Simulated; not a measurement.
# NaCeS2, a composed functional: a self-consistent calculation at fixed positions

Program: an electronic-structure code (development build), plane waves with its own PAW datasets. The cell is a known structure type with other elements put in, at an estimated volume. It was generated, and needn't be a real material.

## Input

Lengths are in Å, energies in eV and positions fractional. Keys for the starting density, mixing and convergence are left out.

```yaml
crystal:
  lattice:
    - [2.036841, 3.527909, 0.0]
    - [-2.036841, 3.527909, 0.0]
    - [-2.036841, 1.175966, 6.724854]
  atoms:
    - { symbol: Na, position: [0.0, 0.0, 0.0], spin: 0.0 }
    - { symbol: Ce, position: [0.5, 0.0, 0.5], spin: 1.0 }
    - { symbol: S, position: [0.24332, 0.51336, 0.72996], spin: 0.0 }
    - { symbol: S, position: [0.75668, 0.48664, 0.27004], spin: 0.0 }
kpoints:
  mp_grid: { grid: [5, 5, 3], shift: [0, 0, 0] }
magnetization:
  spin_polarized: true
scf:
  occupations: { method: fermi_dirac }
hamiltonian:
  pseudopotentials: { kind: paw }
  xc:
    exchange: pbe
    correlation: pbe
    exx: [{ coeff: 0.238, omega: 0.813 }, { coeff: 0.037 }]
basis:
  ecutwfc: 420
```

## Result

- Free energy: -9877.5095 eV per cell, -2469.3774 eV per atom (its zero depends on the PAW datasets)
- Energy extrapolated to zero smearing: -9877.5094 eV per cell
- Valence electrons: 33
- k-points at the start of the run: 24
- Spin: collinear
- Total spin moment of the cell: about 1.0 μB

Electrons near each atom are the smooth valence density's integral over a sphere (radii in Å: Na 1.40, Ce 1.40, S 1.32). The spheres may overlap, only waves up to 11 Å⁻¹ are summed, and the values aren't ionic charges. The spin moments are the program's own, from other spheres that don't overlap.

| Atom | Electrons | Spin moment, μB |
|---|---|---|
| Na 1 | 8.23 | 0.00 |
| Ce 2 | 9.33 | 0.97 |
| S 3 | 5.42 | -0.01 |
| S 4 | 5.42 | -0.01 |

Long-wave Fourier components of the smooth valence density, as its integral over the cell times exp(-iG·r), in electrons:

| h k l | d, Å | Re | Im |
|---|---|---|---|
| 0 0 1 | 6.725 | -2.65 | 0.00 |
| 0 1 1 | 3.475 | 1.65 | 0.00 |
| 1 0 0 | 3.475 | 1.65 | 0.00 |
| 1 1 0 | 3.475 | 1.65 | 0.00 |
| 0 0 2 | 3.362 | 6.21 | 0.00 |
| 0 1 0 | 3.330 | 5.96 | 0.00 |
| 1 0 -1 | 3.330 | 5.96 | 0.00 |
| 1 1 1 | 3.330 | 5.96 | 0.00 |
| 0 1 2 | 2.891 | 15.9 | 0.00 |
| 1 0 1 | 2.891 | 15.9 | 0.00 |
| 1 1 -1 | 2.891 | 15.9 | 0.00 |
| 0 1 -1 | 2.656 | 3.57 | 0.00 |
| 1 0 -2 | 2.656 | 3.57 | 0.00 |
| 1 1 2 | 2.656 | 3.57 | 0.00 |

This state isn't known to be the ground state. An open f shell has many self-consistent states, and a run often ends in a higher one.
